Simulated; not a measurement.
# Zn7CdSb8, a composed functional: a self-consistent calculation at fixed positions

Program: an electronic-structure code (development build), plane waves with its own PAW datasets. The cell is a crystal's, with a point defect. It was generated, and needn't be a real material.

## Input

Lengths are in Å, energies in eV and positions fractional. Keys for the starting density, mixing and convergence are left out.

```yaml
crystal:
  lattice:
    - [6.098718, -0.089586, 0.053942]
    - [-0.111529, 7.638319, -0.045002]
    - [0.070398, -0.047176, 8.308479]
  atoms:
    - { symbol: Zn, position: [0.436447, 0.151671, 0.895216] }
    - { symbol: Zn, position: [0.023298, 0.924879, 0.347138] }
    - { symbol: Zn, position: [0.964319, 0.399423, 0.117998] }
    - { symbol: Zn, position: [0.586646, 0.620887, 0.596464] }
    - { symbol: Zn, position: [0.563755, 0.938849, 0.15734] }
    - { symbol: Zn, position: [0.919498, 0.116097, 0.64845] }
    - { symbol: Cd, position: [0.03397, 0.621976, 0.881113] }
    - { symbol: Zn, position: [0.427394, 0.368676, 0.383204] }
    - { symbol: Sb, position: [0.12019, 0.09494, 0.099833] }
    - { symbol: Sb, position: [0.356963, 0.932116, 0.564724] }
    - { symbol: Sb, position: [0.641564, 0.437885, 0.9075] }
    - { symbol: Sb, position: [0.866711, 0.562569, 0.367655] }
    - { symbol: Sb, position: [0.860429, 0.900759, 0.889625] }
    - { symbol: Sb, position: [0.652243, 0.118138, 0.381728] }
    - { symbol: Sb, position: [0.352052, 0.577317, 0.122721] }
    - { symbol: Sb, position: [0.12807, 0.399518, 0.613832] }
kpoints:
  mp_grid: { grid: [3, 3, 2], shift: [0.5, 0.0, 0.0] }
magnetization:
  spin_polarized: false
scf:
  occupations: { method: fermi_dirac, width: 0.0109 }
  lower_state_search: "off"
hamiltonian:
  pseudopotentials: { kind: paw }
  xc: { exchange: pbe, correlation: lyp }
basis:
  ecutwfc: 420
```

## Result

- Free energy: -83327.1771 eV per cell, -5207.9486 eV per atom (its zero depends on the PAW datasets)
- Energy extrapolated to zero smearing: -83327.1770 eV per cell
- Valence electrons: 224
- k-points at the start of the run: 10
- Spin: not polarised

Electrons near each atom are the smooth valence density's integral over a sphere (radii in Å: Zn 1.40, Cd 1.40, Sb 1.40). The spheres may overlap, only waves up to 11 Å⁻¹ are summed, and the values aren't ionic charges.

| Atom | Electrons |
|---|---|
| Zn 1 | 11.22 |
| Zn 2 | 11.29 |
| Zn 3 | 11.55 |
| Zn 4 | 11.12 |
| Zn 5 | 11.28 |
| Zn 6 | 11.29 |
| Cd 7 | 19.06 |
| Zn 8 | 11.41 |
| Sb 9 | 13.36 |
| Sb 10 | 13.15 |
| Sb 11 | 13.31 |
| Sb 12 | 13.25 |
| Sb 13 | 13.34 |
| Sb 14 | 13.43 |
| Sb 15 | 13.22 |
| Sb 16 | 13.25 |

Long-wave Fourier components of the smooth valence density, as its integral over the cell times exp(-iG·r), in electrons:

| h k l | d, Å | Re | Im |
|---|---|---|---|
| 0 0 1 | 8.307 | 7.03 | -5.06 |
| 0 1 0 | 7.636 | -6.39 | -6.42 |
| 1 0 0 | 6.096 | 13.2 | 4.56 |
| 0 1 -1 | 5.653 | -1.92 | 11.1 |
| 0 1 1 | 5.590 | -12.2 | -1.38 |
| 1 0 1 | 4.955 | 10.1 | 6.79 |
| 1 0 -1 | 4.875 | 12.9 | -10.2 |
| 1 -1 0 | 4.833 | -1.26 | -6.17 |
| 1 1 0 | 4.698 | -8.82 | 9.48 |
| 1 -1 1 | 4.215 | 2.32 | -4.18 |
| 0 0 2 | 4.154 | 18.2 | 9.60 |
| 1 -1 -1 | 4.141 | -5.10 | -9.85 |
| 1 1 1 | 4.100 | -5.39 | 7.61 |
| 1 1 -1 | 4.078 | -2.80 | 14.2 |

This state isn't known to be the ground state.
